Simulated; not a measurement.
# F6Tl2Co, r2SCAN: a self-consistent calculation at fixed positions

Program: an electronic-structure code (development build), plane waves with its own PAW datasets. The cell is a known structure type with other elements put in, at an estimated volume. It was generated, and needn't be a real material.

## Input

Lengths are in Å, energies in eV and positions fractional. Keys for the starting density, mixing and convergence are left out.

```yaml
crystal:
  lattice:
    - [0.0, 3.990046, 3.990046]
    - [3.990046, 0.0, 3.990046]
    - [3.990046, 3.990046, 0.0]
  atoms:
    - { symbol: F, position: [0.805, 0.195, 0.195] }
    - { symbol: F, position: [0.195, 0.805, 0.195] }
    - { symbol: F, position: [0.195, 0.805, 0.805] }
    - { symbol: F, position: [0.805, 0.195, 0.805] }
    - { symbol: F, position: [0.195, 0.195, 0.805] }
    - { symbol: F, position: [0.805, 0.805, 0.195] }
    - { symbol: Tl, position: [0.25, 0.25, 0.25] }
    - { symbol: Tl, position: [0.75, 0.75, 0.75] }
    - { symbol: Co, position: [0.0, 0.0, 0.0] }
kpoints:
  mp_grid: { grid: [4, 4, 4], shift: [0.0, 0.0, 0.0] }
magnetization:
  spin_polarized: false
scf:
  occupations: { method: fermi_dirac }
  lower_state_search: "off"
hamiltonian:
  pseudopotentials: { kind: paw }
  xc: r2scan
basis:
  ecutwfc: 500
```

## Result

- Free energy: -32901.8643 eV per cell, -3655.7627 eV per atom (its zero depends on the PAW datasets)
- Energy extrapolated to zero smearing: -32901.7877 eV per cell
- Valence electrons: 85
- k-points at the start of the run: 8
- Spin: not polarised

Electrons near each atom are the smooth valence density's integral over a sphere (radii in Å: F 0.96, Tl 1.40, Co 1.39). The spheres may overlap, only waves up to 11 Å⁻¹ are summed, and the values aren't ionic charges.

| Atom | Electrons |
|---|---|
| F 1 | 6.96 |
| F 2 | 6.96 |
| F 3 | 6.96 |
| F 4 | 6.96 |
| F 5 | 6.96 |
| F 6 | 6.96 |
| Tl 7 | 11.11 |
| Tl 8 | 11.11 |
| Co 9 | 25.27 |

Long-wave Fourier components of the smooth valence density, as its integral over the cell times exp(-iG·r), in electrons:

| h k l | d, Å | Re | Im |
|---|---|---|---|
| 1 1 1 | 4.607 | 27.3 | 0.00 |
| 0 1 0 | 4.607 | 27.3 | 0.00 |
| 1 0 0 | 4.607 | 27.3 | 0.00 |
| 0 0 1 | 4.607 | 27.3 | 0.00 |
| 0 1 1 | 3.990 | 11.3 | 0.00 |
| 1 0 1 | 3.990 | 11.3 | 0.00 |
| 1 1 0 | 3.990 | 11.3 | 0.00 |
| 1 1 2 | 2.821 | 19.2 | 0.00 |
| 1 2 1 | 2.821 | 19.2 | 0.00 |
| 1 -1 0 | 2.821 | 19.2 | 0.00 |
| 2 1 1 | 2.821 | 19.2 | 0.00 |
| 0 1 -1 | 2.821 | 19.2 | 0.00 |
| 1 0 -1 | 2.821 | 19.2 | 0.00 |
| 0 1 2 | 2.406 | 9.14 | 0.00 |

This state isn't known to be the ground state.
